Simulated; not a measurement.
# YPd2Si2N3Br3, r2SCAN: a self-consistent calculation at fixed positions

Program: an electronic-structure code (development build), plane waves with its own PAW datasets. The cell is a stack of two films. It was generated, and needn't be a real material.

## Input

Lengths are in Å, energies in eV and positions fractional. Keys for the starting density, mixing and convergence are left out.

```yaml
crystal:
  lattice:
    - [4.041003, 0.026741, -0.01312]
    - [-0.981509, 5.502421, 0.055962]
    - [-0.040816, 0.121034, 12.645615]
  atoms:
    - { symbol: "Y", position: [0.417697, 0.42048, 0.21399] }
    - { symbol: Pd, position: [0.116394, 0.856311, 0.130535], spin: 1.0 }
    - { symbol: Pd, position: [0.725141, 0.071401, 0.257536], spin: 1.0 }
    - { symbol: Si, position: [0.739757, 0.104933, 0.095944] }
    - { symbol: Si, position: [0.027647, 0.514051, 0.036531] }
    - { symbol: "N", position: [0.899627, 0.460824, 0.408328] }
    - { symbol: "N", position: [0.893724, 0.028518, 0.632939] }
    - { symbol: "N", position: [0.864233, 0.511985, 0.868452] }
    - { symbol: Br, position: [0.383936, 0.003872, 0.422303] }
    - { symbol: Br, position: [0.3553, 0.518374, 0.619333] }
    - { symbol: Br, position: [0.320686, 0.99162, 0.876345] }
kpoints:
  mp_grid: { grid: [5, 3, 2], shift: [0.0, 0.5, 0.0] }
magnetization:
  spin_polarized: true
scf:
  occupations: { method: cold, width: 0.0671 }
hamiltonian:
  pseudopotentials: { kind: paw }
  xc: r2scan
basis:
  ecutwfc: 500
```

## Result

- Free energy: -28628.9296 eV per cell, -2602.6300 eV per atom (its zero depends on the PAW datasets)
- Energy extrapolated to zero smearing: -28628.9286 eV per cell
- Valence electrons: 91
- k-points at the start of the run: 16
- Spin: collinear
- Total spin moment of the cell: about -1.3 μB

Electrons near each atom are the smooth valence density's integral over a sphere (radii in Å: Y 1.40, Pd 1.40, Si 1.40, N 1.02, Br 1.40). The spheres may overlap, only waves up to 11 Å⁻¹ are summed, and the values aren't ionic charges. The spin moments are the program's own, from other spheres that don't overlap.

| Atom | Electrons | Spin moment, μB |
|---|---|---|
| Y 1 | 8.84 | -0.01 |
| Pd 2 | 17.54 | 0.03 |
| Pd 3 | 17.66 | 0.03 |
| Si 4 | 3.95 | -0.01 |
| Si 5 | 3.30 | 0.09 |
| N 6 | 4.11 | 2.40 |
| N 7 | 4.02 | -2.63 |
| N 8 | 4.16 | -1.69 |
| Br 9 | 6.03 | 0.10 |
| Br 10 | 5.76 | 0.62 |
| Br 11 | 5.86 | -0.06 |

Long-wave Fourier components of the smooth valence density, as its integral over the cell times exp(-iG·r), in electrons:

| h k l | d, Å | Re | Im |
|---|---|---|---|
| 0 0 1 | 12.644 | 10.0 | -32.5 |
| 0 0 2 | 6.322 | -16.7 | -13.6 |
| 0 1 0 | 5.508 | 17.1 | -0.70 |
| 0 1 1 | 5.085 | 0.76 | -6.59 |
| 0 1 -1 | 5.015 | 7.42 | 22.5 |
| 0 0 3 | 4.215 | -13.0 | 10.3 |
| 0 1 2 | 4.193 | 0.88 | 3.67 |
| 0 1 -2 | 4.114 | -17.7 | 11.9 |
| 1 0 0 | 3.983 | 5.19 | 0.29 |
| 1 0 -1 | 3.802 | 2.30 | -6.45 |
| 1 0 1 | 3.796 | 13.0 | -5.13 |
| 1 -1 0 | 3.523 | -10.4 | -5.36 |
| 1 -1 -1 | 3.407 | -1.66 | -19.1 |
| 1 -1 1 | 3.380 | -1.14 | -6.61 |

This state isn't known to be the ground state.
